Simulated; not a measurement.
# Eu4B4Ge4, a composed functional +U: a self-consistent calculation at fixed positions

Program: an electronic-structure code (development build), plane waves with its own PAW datasets. The cell is a known structure type with other elements put in, then strained and with its atoms displaced. It was generated, and needn't be a real material.

## Input

Lengths are in Å, energies in eV and positions fractional. Keys for the starting density, mixing and convergence are left out.

```yaml
crystal:
  lattice:
    - [1.879342, 3.262097, 0.024799]
    - [-2.035918, 3.352497, -0.010901]
    - [0.151024, 0.033944, 17.795227]
  atoms:
    - { symbol: Eu, position: [0.991668, 0.007914, 0.999332] }
    - { symbol: Eu, position: [0.998842, 0.018735, 0.502771] }
    - { symbol: Eu, position: [0.002091, 0.993354, 0.247874] }
    - { symbol: Eu, position: [0.991521, 0.004833, 0.749504] }
    - { symbol: B, position: [0.6737, 0.670167, 0.147347] }
    - { symbol: B, position: [0.322539, 0.350982, 0.645396] }
    - { symbol: B, position: [0.674872, 0.661893, 0.351757] }
    - { symbol: B, position: [0.316053, 0.334505, 0.854477] }
    - { symbol: Ge, position: [0.331461, 0.340503, 0.113254] }
    - { symbol: Ge, position: [0.663738, 0.665786, 0.612323] }
    - { symbol: Ge, position: [0.324536, 0.327954, 0.385463] }
    - { symbol: Ge, position: [0.681836, 0.662891, 0.885725] }
kpoints:
  mp_grid: { grid: [6, 5, 1], shift: [0.0, 0.0, 0.0] }
magnetization:
  spin_polarized: false
scf:
  occupations: { method: cold, width: 0.0231 }
hamiltonian:
  pseudopotentials: { kind: paw }
  xc:
    exchange: { pbe: { weight: 1.0, kappa: 0.88, mu: 0.2718 } }
    correlation: lda
  hubbard:
    projectors: all-electron-ortho-atomic
    sites: [{ species: Eu, l: f, u_eff: 5.78 }]
basis:
  ecutwfc: 420
```

## Result

- Free energy: -53648.1175 eV per cell, -4470.6765 eV per atom (its zero depends on the PAW datasets)
- Energy extrapolated to zero smearing: -53648.1175 eV per cell
- Valence electrons: 136
- k-points at the start of the run: 16
- Spin: not polarised

Electrons near each atom are the smooth valence density's integral over a sphere (radii in Å: Eu 1.40, B 1.15, Ge 1.40). The spheres may overlap, only waves up to 11 Å⁻¹ are summed, and the values aren't ionic charges.

| Atom | Electrons |
|---|---|
| Eu 1 | 14.73 |
| Eu 2 | 14.72 |
| Eu 3 | 14.65 |
| Eu 4 | 14.63 |
| B 5 | 2.62 |
| B 6 | 2.62 |
| B 7 | 2.60 |
| B 8 | 2.62 |
| Ge 9 | 13.15 |
| Ge 10 | 13.17 |
| Ge 11 | 13.13 |
| Ge 12 | 13.16 |

Eigenvalues of the Hubbard occupation matrices (for one spin):

- Eu 1 4f: 0.00 0.02 0.03 0.06 1.00 1.00 1.00
- Eu 2 4f: 0.00 0.02 0.03 0.06 1.00 1.00 1.00
- Eu 3 4f: 0.01 0.01 0.02 0.07 1.00 1.00 1.00
- Eu 4 4f: 0.01 0.02 0.02 0.05 1.00 1.00 1.00

Long-wave Fourier components of the smooth valence density, as its integral over the cell times exp(-iG·r), in electrons:

| h k l | d, Å | Re | Im |
|---|---|---|---|
| 0 0 1 | 17.793 | 0.15 | 0.23 |
| 0 0 2 | 8.896 | 4.62 | -0.86 |
| 0 0 3 | 5.931 | -0.54 | 1.28 |
| 0 0 4 | 4.448 | -1.37 | -0.79 |
| 0 0 5 | 3.559 | 0.65 | 1.60 |
| 0 1 0 | 3.437 | 17.4 | -1.64 |
| 0 1 -1 | 3.383 | 17.5 | 0.78 |
| 0 1 1 | 3.367 | -18.1 | 0.85 |
| 1 1 0 | 3.305 | 16.2 | -0.61 |
| 1 0 0 | 3.299 | 18.9 | 0.99 |
| 1 0 1 | 3.254 | -18.8 | 1.30 |
| 1 1 1 | 3.252 | 18.4 | 2.43 |
| 1 1 -1 | 3.246 | -18.0 | 1.76 |
| 1 0 -1 | 3.234 | 20.0 | 0.49 |

This state isn't known to be the ground state.
